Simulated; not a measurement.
# Ag6Se8As2, r2SCAN: a self-consistent calculation at fixed positions

Program: an electronic-structure code (development build), plane waves with its own PAW datasets. The cell is a known structure type with other elements put in, at an estimated volume. It was generated, and needn't be a real material.

## Input

Lengths are in Å, energies in eV and positions fractional. Keys for the starting density, mixing and convergence are left out.

```yaml
crystal:
  lattice:
    - [8.074457, 0.0, 0.0]
    - [0.0, 7.244104, 0.0]
    - [0.0, 0.0, 6.868621]
  atoms:
    - { symbol: Ag, position: [0.5, 0.6452, 0.3811] }
    - { symbol: Ag, position: [0.0, 0.3548, 0.8811] }
    - { symbol: Ag, position: [0.77154, 0.20168, 0.43117] }
    - { symbol: Ag, position: [0.72846, 0.79832, 0.93117] }
    - { symbol: Ag, position: [0.22846, 0.20168, 0.43117] }
    - { symbol: Ag, position: [0.27154, 0.79832, 0.93117] }
    - { symbol: Se, position: [0.7809, 0.8416, 0.3091] }
    - { symbol: Se, position: [0.7191, 0.1584, 0.8091] }
    - { symbol: Se, position: [0.2191, 0.8416, 0.3091] }
    - { symbol: Se, position: [0.2809, 0.1584, 0.8091] }
    - { symbol: Se, position: [0.0, 0.6922, 0.7205] }
    - { symbol: Se, position: [0.5, 0.3078, 0.2205] }
    - { symbol: Se, position: [0.0, 0.421, 0.2782] }
    - { symbol: Se, position: [0.5, 0.579, 0.7782] }
    - { symbol: As, position: [0.0, 0.6953, 0.4049] }
    - { symbol: As, position: [0.5, 0.3047, 0.9049] }
kpoints:
  mp_grid: { grid: [3, 3, 3], shift: [0.5, 0.0, 0.5] }
magnetization:
  spin_polarized: false
scf:
  occupations: { method: fermi_dirac, width: 0.0859 }
  lower_state_search: "off"
hamiltonian:
  pseudopotentials: { kind: paw }
  xc: r2scan
basis:
  ecutwfc: 500
```

## Result

- Free energy: -99177.4280 eV per cell, -6198.5892 eV per atom (its zero depends on the PAW datasets)
- Energy extrapolated to zero smearing: -99177.4280 eV per cell
- Valence electrons: 272
- k-points at the start of the run: 8
- Spin: not polarised

Electrons near each atom are the smooth valence density's integral over a sphere (radii in Å: Ag 1.40, Se 1.40, As 1.40). The spheres may overlap, only waves up to 11 Å⁻¹ are summed, and the values aren't ionic charges.

| Atom | Electrons |
|---|---|
| Ag 1 | 17.95 |
| Ag 2 | 17.95 |
| Ag 3 | 17.99 |
| Ag 4 | 17.99 |
| Ag 5 | 17.99 |
| Ag 6 | 17.99 |
| Se 7 | 15.24 |
| Se 8 | 15.24 |
| Se 9 | 15.24 |
| Se 10 | 15.24 |
| Se 11 | 15.25 |
| Se 12 | 15.25 |
| Se 13 | 15.27 |
| Se 14 | 15.27 |
| As 15 | 15.00 |
| As 16 | 15.00 |

Long-wave Fourier components of the smooth valence density, as its integral over the cell times exp(-iG·r), in electrons:

| h k l | d, Å | Re | Im |
|---|---|---|---|
| 0 1 0 | 7.244 | -14.1 | 0.00 |
| 1 1 0 | 5.392 | 0.00 | 11.4 |
| 1 -1 0 | 5.392 | 0.00 | -11.4 |
| 1 0 1 | 5.232 | -18.9 | -5.77 |
| 1 0 -1 | 5.232 | -18.9 | 5.77 |
| 0 1 1 | 4.984 | 9.53 | -1.38 |
| 0 1 -1 | 4.984 | -9.53 | -1.38 |
| 1 1 1 | 4.241 | -5.55 | -1.01 |
| 1 1 -1 | 4.241 | -5.55 | 1.01 |
| 1 -1 1 | 4.241 | -5.55 | -1.01 |
| 1 -1 -1 | 4.241 | -5.55 | 1.01 |
| 2 0 0 | 4.037 | -1.06 | 0.00 |
| 0 2 0 | 3.622 | -95.3 | 0.00 |
| 2 1 0 | 3.526 | -94.2 | 0.00 |

This state isn't known to be the ground state.
